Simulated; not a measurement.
# Cu2Si2Er2, r2SCAN: a self-consistent calculation at fixed positions

Program: an electronic-structure code (development build), plane waves with its own PAW datasets. The cell is a known structure type with other elements put in, at an estimated volume. It was generated, and needn't be a real material.

## Input

Lengths are in Å, energies in eV and positions fractional. Keys for the starting density, mixing and convergence are left out.

```yaml
crystal:
  lattice:
    - [4.105521, 0.0, 0.0]
    - [-2.05276, 3.555489, 0.0]
    - [0.0, 0.0, 7.523355]
  atoms:
    - { symbol: Cu, position: [0.3333, 0.6667, 0.25] }
    - { symbol: Cu, position: [0.6666, 0.3333, 0.75] }
    - { symbol: Si, position: [0.3333, 0.6667, 0.75] }
    - { symbol: Si, position: [0.6666, 0.3333, 0.25] }
    - { symbol: Er, position: [0.0, 0.0, 0.0] }
    - { symbol: Er, position: [0.0, 0.0, 0.5] }
kpoints:
  mp_grid: { grid: [5, 5, 3], shift: [0.0, 0.0, 0.5] }
magnetization:
  spin_polarized: false
scf:
  occupations: { method: methfessel_paxton, width: 0.0147 }
  lower_state_search: standard
hamiltonian:
  pseudopotentials: { kind: paw }
  xc: r2scan
basis:
  ecutwfc: 500
```

## Result

- Free energy: -38737.1030 eV per cell, -6456.1838 eV per atom (its zero depends on the PAW datasets)
- Energy extrapolated to zero smearing: -38737.1025 eV per cell
- Valence electrons: 90
- k-points at the start of the run: 18
- Spin: not polarised

Electrons near each atom are the smooth valence density's integral over a sphere (radii in Å: Cu 1.40, Si 1.40, Er 1.40). The spheres may overlap, only waves up to 11 Å⁻¹ are summed, and the values aren't ionic charges.

| Atom | Electrons |
|---|---|
| Cu 1 | 18.80 |
| Cu 2 | 18.80 |
| Si 3 | 3.50 |
| Si 4 | 3.50 |
| Er 5 | 19.97 |
| Er 6 | 19.97 |

Long-wave Fourier components of the smooth valence density, as its integral over the cell times exp(-iG·r), in electrons:

| h k l | d, Å | Re | Im |
|---|---|---|---|
| 0 0 2 | 3.762 | -2.55 | 0.00 |
| 0 1 0 | 3.555 | 14.8 | 0.00 |
| 1 0 0 | 3.555 | 14.7 | -0.01 |
| 1 -1 0 | 3.555 | 14.7 | -0.01 |
| 0 1 1 | 3.215 | 23.7 | 0.00 |
| 0 1 -1 | 3.215 | -23.7 | 0.00 |
| 1 0 1 | 3.215 | -23.7 | -0.01 |
| 1 0 -1 | 3.215 | 23.7 | 0.01 |
| 1 -1 1 | 3.215 | 23.7 | 0.01 |
| 1 -1 -1 | 3.215 | -23.7 | -0.01 |
| 0 1 2 | 2.584 | 40.2 | 0.00 |
| 0 1 -2 | 2.584 | 40.2 | 0.00 |
| 1 0 2 | 2.584 | 40.2 | 0.00 |
| 1 0 -2 | 2.584 | 40.2 | 0.00 |

This state isn't known to be the ground state.
